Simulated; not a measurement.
# F4As4H4, a composed functional: a self-consistent calculation at fixed positions

Program: an electronic-structure code (development build), plane waves with its own PAW datasets. The cell is a known structure type with other elements put in, then strained and with its atoms displaced. It was generated, and needn't be a real material.

## Input

Lengths are in Å, energies in eV and positions fractional. Keys for the starting density, mixing and convergence are left out.

```yaml
crystal:
  lattice:
    - [3.30169, -0.017535, 0.003975]
    - [-0.017538, 3.273184, 0.007622]
    - [0.017379, 0.033319, 14.186533]
  atoms:
    - { symbol: F, position: [0.237765, 0.749847, 0.189145] }
    - { symbol: F, position: [0.239915, 0.735276, 0.684746] }
    - { symbol: F, position: [0.749381, 0.268089, 0.817077] }
    - { symbol: F, position: [0.732883, 0.240935, 0.315182] }
    - { symbol: As, position: [0.249739, 0.255782, 0.000777] }
    - { symbol: As, position: [0.250994, 0.23723, 0.501004] }
    - { symbol: As, position: [0.767369, 0.733868, 0.000631] }
    - { symbol: As, position: [0.745113, 0.786115, 0.498251] }
    - { symbol: H, position: [0.257822, 0.737964, 0.364347] }
    - { symbol: H, position: [0.246498, 0.755725, 0.859009] }
    - { symbol: H, position: [0.759076, 0.260046, 0.643532] }
    - { symbol: H, position: [0.764394, 0.240518, 0.144774] }
kpoints:
  mp_grid: { grid: [5, 6, 2], shift: [0.5, 0.5, 0.0] }
magnetization:
  spin_polarized: false
scf:
  occupations: { method: gaussian, width: 0.036 }
  lower_state_search: "off"
hamiltonian:
  pseudopotentials: { kind: paw }
  xc:
    exchange: { pbe: { weight: 1.0, kappa: 0.688, mu: 0.186 } }
    correlation: lyp
basis:
  ecutwfc: 420
```

## Result

- Free energy: -22616.2282 eV per cell, -1884.6857 eV per atom (its zero depends on the PAW datasets)
- Energy extrapolated to zero smearing: -22616.2263 eV per cell
- Valence electrons: 92
- k-points at the start of the run: 30
- Spin: not polarised

Electrons near each atom are the smooth valence density's integral over a sphere (radii in Å: F 0.96, As 1.40, H 0.66). The spheres may overlap, only waves up to 11 Å⁻¹ are summed, and the values aren't ionic charges.

| Atom | Electrons |
|---|---|
| F 1 | 6.46 |
| F 2 | 6.47 |
| F 3 | 6.47 |
| F 4 | 6.46 |
| As 5 | 14.45 |
| As 6 | 14.49 |
| As 7 | 14.45 |
| As 8 | 14.49 |
| H 9 | 0.37 |
| H 10 | 0.35 |
| H 11 | 0.35 |
| H 12 | 0.34 |

Long-wave Fourier components of the smooth valence density, as its integral over the cell times exp(-iG·r), in electrons:

| h k l | d, Å | Re | Im |
|---|---|---|---|
| 0 0 1 | 14.186 | -0.13 | -0.29 |
| 0 0 2 | 7.093 | 35.0 | 0.29 |
| 0 0 3 | 4.729 | 0.11 | 0.16 |
| 0 0 4 | 3.547 | 40.9 | -0.01 |
| 1 0 0 | 3.301 | 1.01 | -0.10 |
| 0 1 0 | 3.273 | 0.89 | -0.24 |
| 1 0 1 | 3.217 | 1.94 | 0.66 |
| 1 0 -1 | 3.214 | 1.71 | -0.29 |
| 0 1 1 | 3.192 | -4.52 | -1.38 |
| 0 1 -1 | 3.186 | -4.90 | 1.35 |
| 1 0 2 | 2.996 | -13.6 | -0.92 |
| 1 0 -2 | 2.990 | 14.8 | 1.26 |
| 0 1 2 | 2.977 | 15.7 | -0.34 |
| 0 1 -2 | 2.967 | -11.3 | -0.68 |

This state isn't known to be the ground state.
